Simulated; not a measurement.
# HTe2, Hartree-Fock: a self-consistent calculation at fixed positions

Program: an electronic-structure code (development build), plane waves with its own PAW datasets. The cell is a known structure type with other elements put in, at an estimated volume. It was generated, and needn't be a real material.

## Input

Lengths are in Å, energies in eV and positions fractional. Keys for the starting density, mixing and convergence are left out.

```yaml
crystal:
  lattice:
    - [3.641726, 0.0, 0.0]
    - [-1.820863, 3.153829, 0.0]
    - [0.0, 0.0, 6.265272]
  atoms:
    - { symbol: H, position: [0.0, 0.0, 0.0] }
    - { symbol: Te, position: [0.6667, 0.3333, 0.2628] }
    - { symbol: Te, position: [0.3333, 0.6667, 0.7372] }
kpoints:
  mp_grid: { grid: [4, 4, 2], shift: [0, 0, 0] }
magnetization:
  spin_polarized: false
scf:
  occupations: { method: fermi_dirac, width: 0.0145 }
hamiltonian:
  pseudopotentials: { kind: paw }
  xc: hf
basis:
  ecutwfc: 420
```

## Result

The hybrid ran on the mesh above. Its free energy and density were then corrected to a 6×6×3 mesh, by adding the change that a PBE run showed between the two meshes.

- Free energy: -13845.1583 eV per cell, -4615.0528 eV per atom (its zero depends on the PAW datasets)
- Valence electrons: 33
- k-points at the start of the run: 14
- Spin: not polarised

Electrons near each atom are the smooth valence density's integral over a sphere (radii in Å: H 0.66, Te 1.40). The spheres may overlap, only waves up to 11 Å⁻¹ are summed, and the values aren't ionic charges.

| Atom | Electrons |
|---|---|
| H 1 | 0.40 |
| Te 2 | 13.73 |
| Te 3 | 13.73 |

Long-wave Fourier components of the smooth valence density, as its integral over the cell times exp(-iG·r), in electrons:

| h k l | d, Å | Re | Im |
|---|---|---|---|
| 0 0 1 | 6.265 | -1.35 | 0.00 |
| 0 1 0 | 3.154 | -9.07 | 0.00 |
| 1 0 0 | 3.154 | -9.07 | 0.00 |
| 1 -1 0 | 3.154 | -9.11 | 0.00 |
| 0 0 2 | 3.133 | -18.3 | 0.00 |
| 1 0 1 | 2.817 | 16.3 | 0.00 |
| 1 0 -1 | 2.817 | -13.9 | 0.00 |
| 0 1 1 | 2.817 | -13.9 | 0.00 |
| 0 1 -1 | 2.817 | 16.3 | 0.00 |
| 1 -1 1 | 2.817 | -13.8 | 0.00 |
| 1 -1 -1 | 2.817 | 16.4 | 0.00 |
| 0 1 2 | 2.223 | 8.93 | 0.00 |
| 0 1 -2 | 2.223 | 5.14 | 0.00 |
| 1 0 2 | 2.223 | 5.14 | 0.00 |

This state isn't known to be the ground state.
